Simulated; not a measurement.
# Cl6NiAg, a composed functional: a self-consistent calculation at fixed positions

Program: an electronic-structure code (development build), plane waves with its own PAW datasets. The cell is a known structure type with other elements put in, at an estimated volume. It was generated, and needn't be a real material.

## Input

Lengths are in Å, energies in eV and positions fractional. Keys for the starting density, mixing and convergence are left out.

```yaml
crystal:
  lattice:
    - [6.43641377, 0.0, 0.0]
    - [-3.06882217, 5.65912938, 0.0]
    - [-0.15689386, -3.73839675, 6.00910334]
  atoms:
    - { symbol: Cl, position: [0.5802, 0.4397, 0.7236] }
    - { symbol: Cl, position: [0.4198, 0.5603, 0.2764] }
    - { symbol: Ni, position: [0.5, 0.0, 0.5] }
    - { symbol: Cl, position: [0.2685, 0.8775, 0.7277] }
    - { symbol: Cl, position: [0.7315, 0.1225, 0.2723] }
    - { symbol: Cl, position: [0.8632, 0.1258, 0.7329] }
    - { symbol: Cl, position: [0.1368, 0.8742, 0.2671] }
    - { symbol: Ag, position: [0.0, 0.0, 0.0] }
kpoints:
  mp_grid: { grid: [4, 4, 3], shift: [0.5, 0.5, 0.0] }
magnetization:
  spin_polarized: false
scf:
  occupations: { method: fermi_dirac }
  lower_state_search: "off"
hamiltonian:
  pseudopotentials: { kind: paw }
  xc: { exchange: slater, correlation: lda }
basis:
  ecutwfc: 420
```

## Result

- Free energy: -19496.6859 eV per cell, -2437.0857 eV per atom (its zero depends on the PAW datasets)
- Energy extrapolated to zero smearing: -19496.5428 eV per cell
- Valence electrons: 79
- k-points at the start of the run: 24
- Spin: not polarised

Electrons near each atom are the smooth valence density's integral over a sphere (radii in Å: Cl 1.28, Ni 1.38, Ag 1.40). The spheres may overlap, only waves up to 11 Å⁻¹ are summed, and the values aren't ionic charges.

| Atom | Electrons |
|---|---|
| Cl 1 | 6.02 |
| Cl 2 | 6.02 |
| Ni 3 | 17.54 |
| Cl 4 | 6.02 |
| Cl 5 | 6.02 |
| Cl 6 | 6.03 |
| Cl 7 | 6.03 |
| Ag 8 | 17.74 |

Long-wave Fourier components of the smooth valence density, as its integral over the cell times exp(-iG·r), in electrons:

| h k l | d, Å | Re | Im |
|---|---|---|---|
| 0 0 1 | 6.009 | -4.50 | 0.00 |
| 0 1 -1 | 5.391 | -4.30 | 0.00 |
| 1 0 0 | 5.390 | -3.56 | 0.00 |
| 1 -1 0 | 5.304 | -2.22 | 0.00 |
| 0 1 0 | 4.805 | 36.6 | 0.00 |
| 1 0 -1 | 4.804 | 35.0 | 0.00 |
| 1 -1 1 | 4.691 | 35.4 | 0.00 |
| 0 1 -2 | 3.516 | 24.5 | 0.00 |
| 1 0 1 | 3.515 | 26.7 | 0.00 |
| 1 -1 -1 | 3.513 | 24.8 | 0.00 |
| 1 1 -1 | 3.293 | 18.1 | 0.00 |
| 1 -2 1 | 3.217 | 16.5 | 0.00 |
| 2 -1 0 | 3.217 | 15.6 | 0.00 |
| 0 1 1 | 3.049 | 1.79 | 0.00 |

This state isn't known to be the ground state.
